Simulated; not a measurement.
# HoBi, r2SCAN0: a self-consistent calculation at fixed positions

Program: an electronic-structure code (development build), plane waves with its own PAW datasets. The cell matches entry 9008643 of the Crystallography Open Database, at 1.002 times its volume per atom.

## Input

Lengths are in Å, energies in eV and positions fractional. Keys for the starting density, mixing and convergence are left out.

```yaml
crystal:
  lattice:
    - [0.0, 3.115658, 3.115658]
    - [3.115658, 0.0, 3.115658]
    - [3.115658, 3.115658, 0.0]
  atoms:
    - { symbol: Ho, position: [0.0, 0.0, 0.0] }
    - { symbol: Bi, position: [0.5, 0.5, 0.5] }
kpoints:
  mp_grid: { grid: [3, 3, 3], shift: [0, 0, 0] }
magnetization:
  spin_polarized: false
scf:
  occupations: { method: fermi_dirac }
hamiltonian:
  pseudopotentials: { kind: paw }
  xc: r2scan0
basis:
  ecutwfc: 500
```

## Result

The hybrid ran on the mesh above. Its free energy and density were then corrected to a 5×5×5 mesh, by adding the change that an r2SCAN run showed between the two meshes.

- Free energy: -23733.2329 eV per cell, -11866.6165 eV per atom (its zero depends on the PAW datasets)
- Valence electrons: 36
- Spin: not polarised

Electrons near each atom are the smooth valence density's integral over a sphere (radii in Å: Ho 1.40, Bi 1.40). The spheres may overlap, only waves up to 11 Å⁻¹ are summed, and the values aren't ionic charges.

| Atom | Electrons |
|---|---|
| Ho 1 | 18.69 |
| Bi 2 | 13.18 |

Long-wave Fourier components of the smooth valence density, as its integral over the cell times exp(-iG·r), in electrons:

| h k l | d, Å | Re | Im |
|---|---|---|---|
| 0 0 1 | 3.598 | 5.42 | 0.00 |
| 0 1 0 | 3.598 | 5.41 | 0.00 |
| 1 0 0 | 3.598 | 5.42 | 0.00 |
| 1 1 1 | 3.598 | 5.41 | 0.00 |
| 0 1 1 | 3.116 | 22.0 | 0.00 |
| 1 0 1 | 3.116 | 22.0 | 0.00 |
| 1 1 0 | 3.116 | 22.0 | 0.00 |
| 0 1 -1 | 2.203 | 15.5 | 0.00 |
| 1 0 -1 | 2.203 | 15.5 | 0.00 |
| 1 1 2 | 2.203 | 15.5 | 0.00 |
| 1 2 1 | 2.203 | 15.5 | 0.00 |
| 1 -1 0 | 2.203 | 15.5 | 0.00 |
| 2 1 1 | 2.203 | 15.5 | 0.00 |
| 0 1 2 | 1.879 | 4.91 | 0.00 |

A later search on this cell and these settings reached a state 94 meV per atom lower, so the state above isn't the ground state.
